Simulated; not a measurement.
# RhSn2Li, PBE: a self-consistent calculation at fixed positions

Program: an electronic-structure code (development build), plane waves with its own PAW datasets. The cell is a known structure type with other elements put in, then strained and with its atoms displaced. It was generated, and needn't be a real material.

## Input

Lengths are in Å, energies in eV and positions fractional. Keys for the starting density, mixing and convergence are left out.

```yaml
crystal:
  lattice:
    - [0.014434, 3.123706, 3.145812]
    - [3.17886, -0.00382, 3.164066]
    - [3.17233, 3.135429, 0.00271]
  atoms:
    - { symbol: Rh, position: [0.493155, 0.471751, 0.51247] }
    - { symbol: Sn, position: [0.209043, 0.239976, 0.246031] }
    - { symbol: Sn, position: [0.728482, 0.746698, 0.771763] }
    - { symbol: Li, position: [0.979224, 0.992753, 0.98801] }
kpoints:
  mp_grid: { grid: [5, 5, 5], shift: [0.5, 0.0, 0.0] }
magnetization:
  spin_polarized: false
scf:
  occupations: { method: fermi_dirac, width: 0.0628 }
  lower_state_search: "off"
hamiltonian:
  pseudopotentials: { kind: paw }
  xc: pbe
basis:
  ecutwfc: 420
```

## Result

- Free energy: -18656.8348 eV per cell, -4664.2087 eV per atom (its zero depends on the PAW datasets)
- Energy extrapolated to zero smearing: -18656.8258 eV per cell
- Valence electrons: 48
- k-points at the start of the run: 63
- Spin: not polarised

Electrons near each atom are the smooth valence density's integral over a sphere (radii in Å: Rh 1.40, Sn 1.40, Li 1.40). The spheres may overlap, only waves up to 11 Å⁻¹ are summed, and the values aren't ionic charges.

| Atom | Electrons |
|---|---|
| Rh 1 | 16.55 |
| Sn 2 | 12.51 |
| Sn 3 | 12.50 |
| Li 4 | 3.11 |

Long-wave Fourier components of the smooth valence density, as its integral over the cell times exp(-iG·r), in electrons:

| h k l | d, Å | Re | Im |
|---|---|---|---|
| 0 1 0 | 3.650 | -9.75 | -2.10 |
| 1 1 1 | 3.643 | -13.3 | -1.79 |
| 0 0 1 | 3.640 | -8.78 | 1.06 |
| 1 0 0 | 3.621 | -9.19 | -0.03 |
| 0 1 1 | 3.168 | -3.90 | 1.60 |
| 1 1 0 | 3.154 | -3.66 | -1.22 |
| 1 0 1 | 3.131 | -3.59 | -2.35 |
| 1 2 1 | 2.243 | 20.5 | 5.55 |
| 1 1 2 | 2.230 | 20.7 | 2.46 |
| 1 0 -1 | 2.228 | 20.8 | 3.99 |
| 0 1 -1 | 2.228 | 20.9 | 3.08 |
| 1 -1 0 | 2.224 | 21.0 | 0.92 |
| 2 1 1 | 2.216 | 19.7 | 6.26 |
| 1 2 2 | 1.912 | -2.08 | -0.53 |

This state isn't known to be the ground state.
